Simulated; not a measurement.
# CoS4Hg2Ge, r2SCAN +U: a self-consistent calculation at fixed positions

Program: an electronic-structure code (development build), plane waves with its own PAW datasets. The cell is a known structure type with other elements put in, then strained and with its atoms displaced. It was generated, and needn't be a real material.

## Input

Lengths are in Å, energies in eV and positions fractional. Keys for the starting density, mixing and convergence are left out.

```yaml
crystal:
  lattice:
    - [0.0073, 5.526799, 0.031834]
    - [5.567525, 0.0073, -0.062604]
    - [2.849305, 2.735578, -5.520093]
  atoms:
    - { symbol: Co, position: [0.988629, 0.006669, 0.001316] }
    - { symbol: S, position: [0.372016, 0.39484, 0.741769] }
    - { symbol: S, position: [0.613022, 0.126065, 0.254992] }
    - { symbol: S, position: [0.86779, 0.876984, 0.720188] }
    - { symbol: S, position: [0.101849, 0.610407, 0.2641] }
    - { symbol: Hg, position: [0.761362, 0.259429, 0.488831] }
    - { symbol: Hg, position: [0.252377, 0.75535, 0.481539] }
    - { symbol: Ge, position: [0.502636, 0.485576, 0.996373] }
kpoints:
  mp_grid: { grid: [4, 4, 3], shift: [0.0, 0.5, 0.0] }
magnetization:
  spin_polarized: true
scf:
  occupations: { method: methfessel_paxton, width: 0.1384 }
hamiltonian:
  pseudopotentials: { kind: paw }
  xc: r2scan
  hubbard:
    projectors: all-electron-ortho-atomic
    sites: [{ species: Co, l: d, u_eff: 4.24 }]
basis:
  ecutwfc: 500
```

## Result

- Free energy: -40711.3703 eV per cell, -5088.9213 eV per atom (its zero depends on the PAW datasets)
- Energy extrapolated to zero smearing: -40711.3700 eV per cell
- Valence electrons: 95
- k-points at the start of the run: 24
- Spin: collinear
- Total spin moment of the cell: about 2.0 μB

Electrons near each atom are the smooth valence density's integral over a sphere (radii in Å: Co 1.39, S 1.32, Hg 1.40, Ge 1.40). The spheres may overlap, only waves up to 11 Å⁻¹ are summed, and the values aren't ionic charges. The spin moments are the program's own, from other spheres that don't overlap.

| Atom | Electrons | Spin moment, μB |
|---|---|---|
| Co 1 | 16.24 | 1.87 |
| S 2 | 5.52 | -0.01 |
| S 3 | 5.59 | 0.00 |
| S 4 | 5.56 | -0.01 |
| S 5 | 5.65 | 0.00 |
| Hg 6 | 19.01 | 0.00 |
| Hg 7 | 18.95 | 0.00 |
| Ge 8 | 12.91 | -0.01 |

Eigenvalues of the Hubbard occupation matrices (spin up; spin down):

- Co 1 3d: 0.97 0.98 0.98 0.99 0.99; 0.03 0.03 0.95 0.96 0.97

Long-wave Fourier components of the smooth valence density, as its integral over the cell times exp(-iG·r), in electrons:

| h k l | d, Å | Re | Im |
|---|---|---|---|
| 0 0 1 | 5.503 | -8.18 | -3.10 |
| 0 1 1 | 5.013 | 3.60 | -2.74 |
| 1 0 0 | 4.962 | 4.25 | 1.52 |
| 0 1 0 | 4.923 | 2.22 | -1.58 |
| 1 0 1 | 4.916 | 1.13 | 0.11 |
| 1 1 1 | 3.927 | -4.79 | 1.28 |
| 1 -1 0 | 3.916 | -4.95 | 0.59 |
| 1 -1 -1 | 3.228 | 49.8 | -13.8 |
| 1 1 2 | 3.209 | 50.3 | -7.70 |
| 1 1 0 | 3.185 | 48.2 | 10.3 |
| 1 -1 1 | 3.155 | 47.2 | 14.3 |
| 0 1 2 | 3.096 | 2.47 | -2.95 |
| 1 0 -1 | 3.073 | 2.43 | 1.43 |
| 1 0 2 | 3.041 | 5.73 | 0.34 |

This state isn't known to be the ground state.
